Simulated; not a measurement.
# Rb2H8Al2, r2SCAN: a self-consistent calculation at fixed positions

Program: an electronic-structure code (development build), plane waves with its own PAW datasets. The cell is a known structure type with other elements put in, at an estimated volume. It was generated, and needn't be a real material. It carries a charge of -1 e.

## Input

Lengths are in Å, energies in eV and positions fractional. Keys for the starting density, mixing and convergence are left out.

```yaml
crystal:
  lattice:
    - [0.0, 5.672909, 0.0]
    - [5.672909, 0.0, 0.0]
    - [2.836454, 2.836454, -6.599109]
  atoms:
    - { symbol: Rb, position: [0.375, 0.125, 0.75] }
    - { symbol: Rb, position: [0.625, 0.875, 0.25] }
    - { symbol: H, position: [0.8952, 0.7999, 0.9182] }
    - { symbol: H, position: [0.2999, 0.1866, 0.4182] }
    - { symbol: H, position: [0.6866, 0.2819, 0.9182] }
    - { symbol: H, position: [0.7819, 0.3952, 0.4182] }
    - { symbol: H, position: [0.1048, 0.2001, 0.0818] }
    - { symbol: H, position: [0.7001, 0.8134, 0.5818] }
    - { symbol: H, position: [0.3134, 0.7181, 0.0818] }
    - { symbol: H, position: [0.2181, 0.6048, 0.5818] }
    - { symbol: Al, position: [0.875, 0.625, 0.75] }
    - { symbol: Al, position: [0.125, 0.375, 0.25] }
kpoints:
  mp_grid: { grid: [4, 4, 3], shift: [0.0, 0.0, 0.0] }
magnetization:
  spin_polarized: false
scf:
  occupations: { method: cold, width: 0.1129 }
  lower_state_search: "off"
hamiltonian:
  pseudopotentials: { kind: paw }
  xc: r2scan
total_charge: -1
basis:
  ecutwfc: 500
```

## Result

- Free energy: -7760.2963 eV per cell, -646.6914 eV per atom (its zero depends on the PAW datasets)
- Energy extrapolated to zero smearing: -7760.2928 eV per cell
- Valence electrons: 33
- k-points at the start of the run: 26
- Spin: not polarised

Electrons near each atom are the smooth valence density's integral over a sphere (radii in Å: Rb 1.40, H 0.66, Al 1.40). The spheres may overlap, only waves up to 11 Å⁻¹ are summed, and the values aren't ionic charges.

| Atom | Electrons |
|---|---|
| Rb 1 | 7.51 |
| Rb 2 | 7.51 |
| H 3 | 0.62 |
| H 4 | 0.62 |
| H 5 | 0.62 |
| H 6 | 0.62 |
| H 7 | 0.62 |
| H 8 | 0.62 |
| H 9 | 0.62 |
| H 10 | 0.62 |
| Al 11 | 1.83 |
| Al 12 | 1.83 |

Long-wave Fourier components of the smooth valence density, as the integral over the cell of the density times exp(-iG·r), in electrons:

| h k l | d, Å | Re | Im |
|---|---|---|---|
| 0 1 0 | 5.212 | 6.50 | 0.00 |
| 0 1 1 | 5.212 | 6.50 | 0.00 |
| 1 0 0 | 5.212 | -6.49 | 0.00 |
| 1 0 1 | 5.212 | 6.50 | 0.00 |
| 0 1 2 | 3.477 | -3.92 | 0.00 |
| 1 0 2 | 3.477 | 3.92 | 0.00 |
| 0 1 -1 | 3.477 | -3.92 | 0.00 |
| 1 0 -1 | 3.477 | -3.92 | 0.00 |
| 1 1 2 | 3.428 | 11.0 | 0.00 |
| 1 1 0 | 3.428 | -11.0 | 0.00 |
| 1 -1 1 | 3.428 | 11.0 | 0.00 |
| 1 -1 -1 | 3.428 | -11.0 | 0.00 |
| 0 0 2 | 3.300 | -7.28 | 0.00 |
| 0 2 1 | 2.837 | 6.29 | 0.00 |

This state isn't known to be the ground state.
